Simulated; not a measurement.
# HgSr2, PBE: a self-consistent calculation at fixed positions

Program: an electronic-structure code (development build), plane waves with its own PAW datasets. The system is an isolated atom, molecule or cluster in a periodic box.

## Input

Lengths are in Å, energies in eV and positions fractional. Keys for the starting density, mixing and convergence are left out.

```yaml
crystal:
  lattice:
    - [9.81257, 0.0, 0.0]
    - [0.0, 8.245631, 0.0]
    - [0.0, 0.0, 10.887143]
  atoms:
    - { symbol: Hg, position: [0.361894257, 0.569334007, 0.50422293] }
    - { symbol: Sr, position: [0.614046968, 0.430665993, 0.673825088] }
    - { symbol: Sr, position: [0.638105743, 0.531565479, 0.326174912] }
kpoints:
  mp_grid: { grid: [1, 1, 1], shift: [0.0, 0.0, 0.0] }
magnetization:
  spin_polarized: false
scf:
  occupations: { method: fermi_dirac }
  lower_state_search: "off"
hamiltonian:
  pseudopotentials: { kind: paw }
  xc: pbe
basis:
  ecutwfc: 420
```

## Result

- Free energy: -20899.1217 eV per cell, -6966.3739 eV per atom (its zero depends on the PAW datasets)
- Energy extrapolated to zero smearing: -20899.0930 eV per cell
- Valence electrons: 40
- k-points at the start of the run: 1
- Spin: not polarised

Electrons near each atom are the smooth valence density's integral over a sphere (radii in Å: Hg 1.40, Sr 1.40). The spheres may overlap, only waves up to 11 Å⁻¹ are summed, and the values aren't ionic charges.

| Atom | Electrons |
|---|---|
| Hg 1 | 18.51 |
| Sr 2 | 7.91 |
| Sr 3 | 7.91 |

Long-wave Fourier components of the smooth valence density, as its integral over the cell times exp(-iG·r), in electrons:

| h k l | d, Å | Re | Im |
|---|---|---|---|
| 0 0 1 | 10.887 | -27.7 | 0.51 |
| 1 0 0 | 9.813 | -24.9 | -1.94 |
| 0 1 0 | 8.246 | -33.2 | 5.99 |
| 1 0 1 | 7.289 | 18.4 | 7.41 |
| 1 0 -1 | 7.289 | 16.1 | 9.59 |
| 0 1 1 | 6.573 | 27.5 | -6.68 |
| 0 1 -1 | 6.573 | 19.2 | -6.80 |
| 1 1 0 | 6.313 | 27.6 | -1.55 |
| 1 -1 0 | 6.313 | 14.1 | 5.30 |
| 1 1 1 | 5.461 | -24.7 | 0.27 |
| 1 1 -1 | 5.461 | -16.5 | -6.68 |
| 1 -1 1 | 5.461 | -7.18 | -13.6 |
| 1 -1 -1 | 5.461 | -10.1 | -9.03 |
| 0 0 2 | 5.444 | 8.69 | -0.90 |

This state isn't known to be the ground state.
